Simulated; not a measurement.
# Os2O8S2, PBE: a self-consistent calculation at fixed positions

Program: an electronic-structure code (development build), plane waves with its own PAW datasets. The cell is a known structure type with other elements put in, then strained and with its atoms displaced. It was generated, and needn't be a real material.

## Input

Lengths are in Å, energies in eV and positions fractional. Keys for the starting density, mixing and convergence are left out.

```yaml
crystal:
  lattice:
    - [2.614221, 3.985486, 0.023424]
    - [2.521554, -3.92457, -0.03853]
    - [0.018573, -0.050072, -6.348467]
  atoms:
    - { symbol: Os, position: [0.024864, 0.015276, 0.997632] }
    - { symbol: Os, position: [0.989243, 0.94438, 0.473577] }
    - { symbol: O, position: [0.236025, 0.752179, 0.008101] }
    - { symbol: O, position: [0.769756, 0.244885, 0.493579] }
    - { symbol: O, position: [0.755489, 0.256569, 0.03919] }
    - { symbol: O, position: [0.251124, 0.757626, 0.535194] }
    - { symbol: S, position: [0.336394, 0.677781, 0.761461] }
    - { symbol: S, position: [0.656704, 0.374838, 0.220454] }
    - { symbol: O, position: [0.730636, 0.791552, 0.743224] }
    - { symbol: O, position: [0.270767, 0.232713, 0.229563] }
    - { symbol: O, position: [0.762393, 0.752691, 0.261279] }
    - { symbol: O, position: [0.19855, 0.279311, 0.773038] }
kpoints:
  mp_grid: { grid: [4, 4, 3], shift: [0.5, 0.5, 0.0] }
magnetization:
  spin_polarized: false
scf:
  occupations: { method: fermi_dirac }
  lower_state_search: "off"
hamiltonian:
  pseudopotentials: { kind: paw }
  xc: pbe
basis:
  ecutwfc: 420
```

## Result

- Free energy: -29092.6904 eV per cell, -2424.3909 eV per atom (its zero depends on the PAW datasets)
- Energy extrapolated to zero smearing: -29092.6227 eV per cell
- Valence electrons: 92
- k-points at the start of the run: 24
- Spin: not polarised

Electrons near each atom are the smooth valence density's integral over a sphere (radii in Å: Os 1.40, O 0.95, S 1.32). The spheres may overlap, only waves up to 11 Å⁻¹ are summed, and the values aren't ionic charges.

| Atom | Electrons |
|---|---|
| Os 1 | 15.84 |
| Os 2 | 15.84 |
| O 3 | 5.78 |
| O 4 | 5.53 |
| O 5 | 5.99 |
| O 6 | 5.94 |
| S 7 | 7.20 |
| S 8 | 7.69 |
| O 9 | 5.75 |
| O 10 | 5.86 |
| O 11 | 6.03 |
| O 12 | 5.85 |

Long-wave Fourier components of the smooth valence density, as its integral over the cell times exp(-iG·r), in electrons:

| h k l | d, Å | Re | Im |
|---|---|---|---|
| 0 0 1 | 6.348 | 2.20 | -2.60 |
| 1 0 0 | 4.354 | 21.6 | -0.83 |
| 0 1 0 | 4.261 | 19.8 | 3.45 |
| 1 -1 0 | 3.954 | 18.1 | -1.43 |
| 1 0 -1 | 3.596 | -7.29 | -3.78 |
| 1 0 1 | 3.584 | 6.86 | -4.63 |
| 0 1 1 | 3.560 | -6.57 | -7.00 |
| 0 1 -1 | 3.516 | 5.82 | -5.28 |
| 1 -1 -1 | 3.380 | 11.7 | 3.53 |
| 1 -1 1 | 3.333 | -9.51 | -1.72 |
| 0 0 2 | 3.174 | 13.2 | -0.89 |
| 1 0 -2 | 2.569 | 17.0 | -4.55 |
| 1 1 0 | 2.567 | 17.5 | 0.52 |
| 0 1 2 | 2.562 | 14.5 | 3.79 |

This state isn't known to be the ground state.
